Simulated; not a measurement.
# H2Mn2N4, a composed functional +U: a self-consistent calculation at fixed positions

Program: an electronic-structure code (development build), plane waves with its own PAW datasets. The cell is a known structure type with other elements put in, at an estimated volume. It was generated, and needn't be a real material.

## Input

Lengths are in Å, energies in eV and positions fractional. Keys for the starting density, mixing and convergence are left out.

```yaml
crystal:
  lattice:
    - [4.3877408, 0.0, 0.0]
    - [0.0, 5.51777078, 0.0]
    - [0.0, 0.0, 2.69365488]
  atoms:
    - { symbol: H, position: [0.25, 0.1161, 0.25] }
    - { symbol: H, position: [0.75, 0.8839, 0.75] }
    - { symbol: Mn, position: [0.25, 0.63477, 0.25], spin: 4.5 }
    - { symbol: Mn, position: [0.75, 0.36523, 0.75], spin: -4.5 }
    - { symbol: "N", position: [0.75, 0.1423, 0.25] }
    - { symbol: "N", position: [0.25, 0.8577, 0.75] }
    - { symbol: "N", position: [0.75, 0.5993, 0.25] }
    - { symbol: "N", position: [0.25, 0.4007, 0.75] }
kpoints:
  mp_grid: { grid: [4, 3, 7], shift: [0.0, 0.5, 0.0] }
magnetization:
  spin_polarized: true
scf:
  occupations: { method: fermi_dirac }
hamiltonian:
  pseudopotentials: { kind: paw }
  xc:
    exchange: { pbe: { weight: 1.0, kappa: 0.764, mu: 0.2311 } }
    correlation: { pbe: 1.0 }
  hubbard:
    projectors: all-electron-ortho-atomic
    sites: [{ species: Mn, l: d, u_eff: 1.19 }]
basis:
  ecutwfc: 420
```

## Result

- Free energy: -9364.4676 eV per cell, -1170.5585 eV per atom (its zero depends on the PAW datasets)
- Energy extrapolated to zero smearing: -9364.4263 eV per cell
- Valence electrons: 52
- k-points at the start of the run: 24
- Spin: collinear
- Total spin moment of the cell: about -4.1 μB

Electrons near each atom are the smooth valence density's integral over a sphere (radii in Å: H 0.66, Mn 1.40, N 1.02). The spheres may overlap, only waves up to 11 Å⁻¹ are summed, and the values aren't ionic charges. The spin moments are the program's own, from other spheres that don't overlap.

| Atom | Electrons | Spin moment, μB |
|---|---|---|
| H 1 | 0.38 | -0.18 |
| H 2 | 0.38 | -0.18 |
| Mn 3 | 16.02 | -2.26 |
| Mn 4 | 16.02 | -2.26 |
| N 5 | 4.76 | 0.46 |
| N 6 | 4.76 | 0.46 |
| N 7 | 4.88 | 0.24 |
| N 8 | 4.88 | 0.24 |

Long-wave Fourier components of the smooth valence density, as its integral over the cell times exp(-iG·r), in electrons:

| h k l | d, Å | Re | Im |
|---|---|---|---|
| 0 1 0 | 5.518 | -17.8 | 0.00 |
| 1 1 0 | 3.434 | 17.2 | 0.00 |
| 1 -1 0 | 3.434 | -17.2 | 0.00 |
| 0 2 0 | 2.759 | -1.63 | 0.00 |
| 0 1 1 | 2.421 | 11.7 | 0.00 |
| 0 1 -1 | 2.421 | -11.7 | 0.00 |
| 1 2 0 | 2.336 | -7.89 | 0.00 |
| 1 -2 0 | 2.336 | 7.89 | 0.00 |
| 1 0 1 | 2.296 | -7.53 | 0.00 |
| 1 0 -1 | 2.296 | 7.53 | 0.00 |
| 2 0 0 | 2.194 | -26.6 | 0.00 |
| 1 1 1 | 2.119 | 9.08 | 0.00 |
| 1 1 -1 | 2.119 | -9.08 | 0.00 |
| 1 -1 1 | 2.119 | 9.08 | 0.00 |

This state isn't known to be the ground state.
